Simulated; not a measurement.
# OsZn3, a composed functional: a self-consistent calculation at fixed positions

Program: an electronic-structure code (development build), plane waves with its own PAW datasets. The cell is a crystal's, with a point defect. It was generated, and needn't be a real material.

## Input

Lengths are in Å, energies in eV and positions fractional. Keys for the starting density, mixing and convergence are left out.

```yaml
crystal:
  lattice:
    - [3.911367, 0.007032, 0.01509]
    - [0.007032, 3.821522, 0.001875]
    - [0.01509, 0.001875, 3.914461]
  atoms:
    - { symbol: Os, position: [0.972187, 0.020848, 0.984774] }
    - { symbol: Zn, position: [0.995412, 0.491194, 0.448403] }
    - { symbol: Zn, position: [0.471849, 0.926603, 0.491478] }
    - { symbol: Zn, position: [0.522577, 0.447202, 0.089957] }
kpoints:
  mp_grid: { grid: [5, 5, 5], shift: [0.0, 0.5, 0.5] }
magnetization:
  spin_polarized: false
scf:
  occupations: { method: fermi_dirac, width: 0.072 }
  lower_state_search: "off"
hamiltonian:
  pseudopotentials: { kind: paw }
  xc:
    exchange: { pbe: { weight: 1.0, kappa: 0.451, mu: 0.2165 } }
    correlation: lda
basis:
  ecutwfc: 420
```

## Result

- Free energy: -21479.4326 eV per cell, -5369.8581 eV per atom (its zero depends on the PAW datasets)
- Energy extrapolated to zero smearing: -21479.4168 eV per cell
- Valence electrons: 52
- k-points at the start of the run: 63
- Spin: not polarised

Electrons near each atom are the smooth valence density's integral over a sphere (radii in Å: Os 1.40, Zn 1.40). The spheres may overlap, only waves up to 11 Å⁻¹ are summed, and the values aren't ionic charges.

| Atom | Electrons |
|---|---|
| Os 1 | 14.79 |
| Zn 2 | 11.66 |
| Zn 3 | 11.55 |
| Zn 4 | 11.75 |

Long-wave Fourier components of the smooth valence density, as its integral over the cell times exp(-iG·r), in electrons:

| h k l | d, Å | Re | Im |
|---|---|---|---|
| 0 0 1 | 3.914 | 0.83 | -7.62 |
| 1 0 0 | 3.911 | 1.93 | 1.95 |
| 0 1 0 | 3.821 | 1.21 | -0.89 |
| 1 0 1 | 2.777 | 2.21 | 6.56 |
| 1 0 -1 | 2.756 | 1.21 | 0.72 |
| 1 1 0 | 2.738 | 1.67 | -3.60 |
| 0 1 1 | 2.736 | 0.89 | 0.54 |
| 0 1 -1 | 2.733 | 3.36 | -13.5 |
| 1 -1 0 | 2.728 | -0.77 | 1.32 |
| 1 1 1 | 2.250 | 24.5 | 5.53 |
| 1 -1 1 | 2.243 | 22.7 | -3.16 |
| 1 1 -1 | 2.237 | 23.8 | 6.67 |
| 1 -1 -1 | 2.233 | 26.0 | -2.77 |
| 0 0 2 | 1.957 | 18.6 | -0.30 |

This state isn't known to be the ground state.
